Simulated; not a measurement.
# Ni2Si2, r2SCAN: a self-consistent calculation at fixed positions

Program: an electronic-structure code (development build), plane waves with its own PAW datasets. The cell is a known structure type with other elements put in, then strained and with its atoms displaced. It was generated, and needn't be a real material.

## Input

Lengths are in Å, energies in eV and positions fractional. Keys for the starting density, mixing and convergence are left out.

```yaml
crystal:
  lattice:
    - [3.570679, -0.002129, 0.005252]
    - [-1.787183, 3.108903, 0.015246]
    - [0.00671, 0.026365, 4.609389]
  atoms:
    - { symbol: Ni, position: [0.133888, 0.057691, 0.027833] }
    - { symbol: Ni, position: [0.038076, 0.067431, 0.480744] }
    - { symbol: Si, position: [0.294081, 0.689705, 0.217457] }
    - { symbol: Si, position: [0.617825, 0.339271, 0.713276] }
kpoints:
  mp_grid: { grid: [6, 6, 4], shift: [0.0, 0.5, 0.0] }
magnetization:
  spin_polarized: false
scf:
  occupations: { method: methfessel_paxton, width: 0.025 }
  lower_state_search: "off"
hamiltonian:
  pseudopotentials: { kind: paw }
  xc: r2scan
basis:
  ecutwfc: 500
```

## Result

- Free energy: -12967.8480 eV per cell, -3241.9620 eV per atom (its zero depends on the PAW datasets)
- Energy extrapolated to zero smearing: -12967.8480 eV per cell
- Valence electrons: 44
- k-points at the start of the run: 72
- Spin: not polarised

Electrons near each atom are the smooth valence density's integral over a sphere (radii in Å: Ni 1.38, Si 1.40). The spheres may overlap, only waves up to 11 Å⁻¹ are summed, and the values aren't ionic charges.

| Atom | Electrons |
|---|---|
| Ni 1 | 18.75 |
| Ni 2 | 18.53 |
| Si 3 | 4.23 |
| Si 4 | 3.76 |

Long-wave Fourier components of the smooth valence density, as its integral over the cell times exp(-iG·r), in electrons:

| h k l | d, Å | Re | Im |
|---|---|---|---|
| 0 0 1 | 4.609 | -0.18 | -4.70 |
| 0 1 0 | 3.108 | 24.6 | -10.6 |
| 1 -1 0 | 3.098 | 24.8 | -4.38 |
| 1 0 0 | 3.095 | 21.5 | -14.1 |
| 0 1 1 | 2.591 | -0.12 | -2.50 |
| 1 0 1 | 2.579 | -6.78 | -9.77 |
| 1 -1 -1 | 2.575 | -1.51 | -4.80 |
| 1 -1 1 | 2.567 | -1.28 | -10.9 |
| 0 1 -1 | 2.563 | 0.67 | 4.49 |
| 1 0 -1 | 2.559 | -0.95 | -3.27 |
| 0 0 2 | 2.305 | 21.7 | -1.55 |
| 0 1 2 | 1.861 | 17.0 | -8.22 |
| 1 0 2 | 1.856 | 13.2 | -9.12 |
| 1 -1 -2 | 1.852 | 19.3 | -1.88 |

This state isn't known to be the ground state.
